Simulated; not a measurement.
# Sr3P2O8, a composed functional: a self-consistent calculation at fixed positions

Program: an electronic-structure code (development build), plane waves with its own PAW datasets. The cell is strained, with displaced atoms. It was generated, and needn't be a real material.

## Input

Lengths are in Å, energies in eV and positions fractional. Keys for the starting density, mixing and convergence are left out.

```yaml
crystal:
  lattice:
    - [2.608304, 4.483316, -0.039305]
    - [-2.630478, 4.496119, -0.044762]
    - [0.014071, -3.052557, 6.493323]
  atoms:
    - { symbol: Sr, position: [0.02626, 0.978284, 0.98422] }
    - { symbol: Sr, position: [0.771181, 0.796158, 0.346199] }
    - { symbol: Sr, position: [0.21792, 0.178061, 0.62239] }
    - { symbol: P, position: [0.595805, 0.628101, 0.787658] }
    - { symbol: P, position: [0.374653, 0.434704, 0.198184] }
    - { symbol: O, position: [0.649559, 0.707864, 0.034668] }
    - { symbol: O, position: [0.304651, 0.34099, 0.984364] }
    - { symbol: O, position: [0.704376, 0.253662, 0.689882] }
    - { symbol: O, position: [0.73989, 0.722905, 0.691037] }
    - { symbol: O, position: [0.256463, 0.701927, 0.678633] }
    - { symbol: O, position: [0.279119, 0.755269, 0.293298] }
    - { symbol: O, position: [0.762923, 0.265069, 0.316708] }
    - { symbol: O, position: [0.272086, 0.295792, 0.298288] }
kpoints:
  mp_grid: { grid: [4, 4, 3], shift: [0.0, 0.5, 0.5] }
magnetization:
  spin_polarized: false
scf:
  occupations: { method: fermi_dirac, width: 0.0596 }
  lower_state_search: "off"
hamiltonian:
  pseudopotentials: { kind: paw }
  xc: { exchange: r2scan, correlation: pbesol }
basis:
  ecutwfc: 500
```

## Result

- Free energy: -16784.7570 eV per cell, -1291.1352 eV per atom (its zero depends on the PAW datasets)
- Energy extrapolated to zero smearing: -16784.7570 eV per cell
- Valence electrons: 88
- k-points at the start of the run: 24
- Spin: not polarised

Electrons near each atom are the smooth valence density's integral over a sphere (radii in Å: Sr 1.40, P 1.39, O 0.95). The spheres may overlap, only waves up to 11 Å⁻¹ are summed, and the values aren't ionic charges.

| Atom | Electrons |
|---|---|
| Sr 1 | 8.11 |
| Sr 2 | 8.33 |
| Sr 3 | 8.13 |
| P 4 | 9.05 |
| P 5 | 10.47 |
| O 6 | 5.95 |
| O 7 | 6.14 |
| O 8 | 5.85 |
| O 9 | 5.99 |
| O 10 | 5.97 |
| O 11 | 6.10 |
| O 12 | 5.80 |
| O 13 | 5.99 |

Long-wave Fourier components of the smooth valence density, as the integral over the cell of the density times exp(-iG·r), in electrons:

| h k l | d, Å | Re | Im |
|---|---|---|---|
| 0 0 1 | 6.465 | -1.41 | -1.32 |
| 0 1 0 | 4.404 | -1.88 | 2.56 |
| 1 1 -1 | 4.391 | -4.24 | -0.54 |
| 1 0 0 | 4.390 | -3.78 | -2.16 |
| 0 1 -1 | 4.125 | 1.03 | 1.36 |
| 1 0 -1 | 4.105 | 2.21 | -2.19 |
| 1 1 0 | 4.045 | 1.14 | 0.21 |
| 1 1 -2 | 3.325 | -1.68 | -2.41 |
| 0 1 1 | 3.294 | -2.02 | 2.61 |
| 1 0 1 | 3.292 | -2.43 | -1.45 |
| 0 0 2 | 3.232 | -12.0 | -2.13 |
| 0 1 -2 | 2.964 | 5.06 | -2.37 |
| 1 0 -2 | 2.953 | 7.66 | -4.64 |
| 1 1 1 | 2.908 | 4.34 | 1.52 |

This state isn't known to be the ground state.
